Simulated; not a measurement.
# Be4C2, PBE: a self-consistent calculation at fixed positions

Program: an electronic-structure code (development build), plane waves with its own PAW datasets. The cell is strained, with displaced atoms. It was generated, and needn't be a real material.

## Input

Lengths are in Å, energies in eV and positions fractional. Keys for the starting density, mixing and convergence are left out.

```yaml
crystal:
  lattice:
    - [-4.230698, 2.07805, 2.2128]
    - [2.132202, 0.025367, 2.221139]
    - [2.141415, 2.114027, 0.016154]
  atoms:
    - { symbol: Be, position: [0.133066, 0.397052, 0.342556] }
    - { symbol: Be, position: [0.629045, 0.85738, 0.869094] }
    - { symbol: Be, position: [0.411374, 0.130071, 0.099764] }
    - { symbol: Be, position: [0.895062, 0.687188, 0.603057] }
    - { symbol: C, position: [0.001339, 0.952957, 0.009633] }
    - { symbol: C, position: [0.485522, 0.523337, 0.497498] }
kpoints:
  mp_grid: { grid: [4, 7, 7], shift: [0.5, 0.5, 0.5] }
magnetization:
  spin_polarized: false
scf:
  occupations: { method: fermi_dirac }
  lower_state_search: "off"
hamiltonian:
  pseudopotentials: { kind: paw }
  xc: pbe
basis:
  ecutwfc: 420
```

## Result

- Free energy: -873.3165 eV per cell, -145.5528 eV per atom (its zero depends on the PAW datasets)
- Energy extrapolated to zero smearing: -873.3165 eV per cell
- Valence electrons: 16
- k-points at the start of the run: 98
- Spin: not polarised

Electrons near each atom are the smooth valence density's integral over a sphere (radii in Å: Be 1.31, C 1.06). The spheres may overlap, only waves up to 11 Å⁻¹ are summed, and the values aren't ionic charges.

| Atom | Electrons |
|---|---|
| Be 1 | 3.41 |
| Be 2 | 3.26 |
| Be 3 | 3.43 |
| Be 4 | 3.33 |
| C 5 | 4.23 |
| C 6 | 4.27 |

Long-wave Fourier components of the smooth valence density, as its integral over the cell times exp(-iG·r), in electrons:

| h k l | d, Å | Re | Im |
|---|---|---|---|
| 1 0 0 | 4.935 | -0.06 | -0.26 |
| 0 1 0 | 2.641 | -0.02 | 1.20 |
| 1 -1 -1 | 2.586 | -0.15 | -1.21 |
| 0 0 1 | 2.548 | 0.05 | -0.20 |
| 0 1 1 | 2.501 | 3.84 | 0.24 |
| 1 0 -1 | 2.477 | 3.84 | 0.35 |
| 2 0 0 | 2.467 | 4.13 | 0.31 |
| 1 -1 0 | 2.461 | 3.81 | -0.11 |
| 1 1 0 | 2.215 | 2.35 | 0.65 |
| 2 -1 -1 | 2.126 | 2.18 | 0.31 |
| 1 0 1 | 2.099 | 2.23 | 0.03 |
| 1 1 1 | 1.991 | -0.10 | 0.36 |
| 2 0 -1 | 1.984 | 0.07 | -0.17 |
| 2 -1 0 | 1.928 | 0.03 | -0.74 |

This state isn't known to be the ground state.
